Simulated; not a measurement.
# Ba3Zr2B7, PBE: a self-consistent calculation at fixed positions

Program: an electronic-structure code (development build), plane waves with its own PAW datasets. The cell is a known structure type with other elements put in, at an estimated volume. It was generated, and needn't be a real material.

## Input

Lengths are in Å, energies in eV and positions fractional. Keys for the starting density, mixing and convergence are left out.

```yaml
crystal:
  lattice:
    - [0.0, 4.326211, 0.0]
    - [4.326211, 0.0, 0.0]
    - [2.163106, 2.163106, -11.036457]
  atoms:
    - { symbol: Ba, position: [0.0, 0.0, 0.0] }
    - { symbol: Ba, position: [0.1818, 0.1818, 0.6364] }
    - { symbol: Ba, position: [0.8182, 0.8182, 0.3636] }
    - { symbol: Zr, position: [0.40042, 0.40042, 0.19916] }
    - { symbol: Zr, position: [0.59958, 0.59958, 0.80084] }
    - { symbol: B, position: [0.9048, 0.4048, 0.1904] }
    - { symbol: B, position: [0.4048, 0.9048, 0.1904] }
    - { symbol: B, position: [0.0952, 0.5952, 0.8096] }
    - { symbol: B, position: [0.5952, 0.0952, 0.8096] }
    - { symbol: B, position: [0.3023, 0.3023, 0.3954] }
    - { symbol: B, position: [0.6977, 0.6977, 0.6046] }
    - { symbol: B, position: [0.5, 0.5, 0.0] }
kpoints:
  mp_grid: { grid: [4, 4, 2], shift: [0.5, 0.5, 0.5] }
magnetization:
  spin_polarized: false
scf:
  occupations: { method: fermi_dirac, width: 0.0751 }
  lower_state_search: "off"
hamiltonian:
  pseudopotentials: { kind: paw }
  xc: pbe
basis:
  ecutwfc: 420
```

## Result

- Free energy: -27293.1393 eV per cell, -2274.4283 eV per atom (its zero depends on the PAW datasets)
- Energy extrapolated to zero smearing: -27293.0259 eV per cell
- Valence electrons: 75
- k-points at the start of the run: 10
- Spin: not polarised

Electrons near each atom are the smooth valence density's integral over a sphere (radii in Å: Ba 1.40, Zr 1.40, B 1.15). The spheres may overlap, only waves up to 11 Å⁻¹ are summed, and the values aren't ionic charges.

| Atom | Electrons |
|---|---|
| Ba 1 | 7.51 |
| Ba 2 | 7.53 |
| Ba 3 | 7.53 |
| Zr 4 | 11.02 |
| Zr 5 | 11.02 |
| B 6 | 2.68 |
| B 7 | 2.68 |
| B 8 | 2.68 |
| B 9 | 2.68 |
| B 10 | 2.47 |
| B 11 | 2.47 |
| B 12 | 2.58 |

Long-wave Fourier components of the smooth valence density, as its integral over the cell times exp(-iG·r), in electrons:

| h k l | d, Å | Re | Im |
|---|---|---|---|
| 0 0 1 | 11.037 | 6.83 | 0.00 |
| 0 0 2 | 5.518 | -13.9 | 0.00 |
| 0 1 0 | 4.245 | -6.44 | 0.00 |
| 1 0 0 | 4.245 | -6.44 | 0.00 |
| 0 1 1 | 4.245 | -6.45 | 0.00 |
| 1 0 1 | 4.245 | -6.45 | 0.00 |
| 0 1 2 | 3.729 | 1.28 | 0.00 |
| 0 1 -1 | 3.729 | 1.28 | 0.00 |
| 1 0 2 | 3.729 | 1.28 | 0.00 |
| 1 0 -1 | 3.729 | 1.28 | 0.00 |
| 0 0 3 | 3.679 | -2.58 | 0.00 |
| 0 1 3 | 3.090 | 18.0 | 0.00 |
| 0 1 -2 | 3.090 | 18.0 | 0.00 |
| 1 0 3 | 3.090 | 18.0 | 0.00 |

This state isn't known to be the ground state.
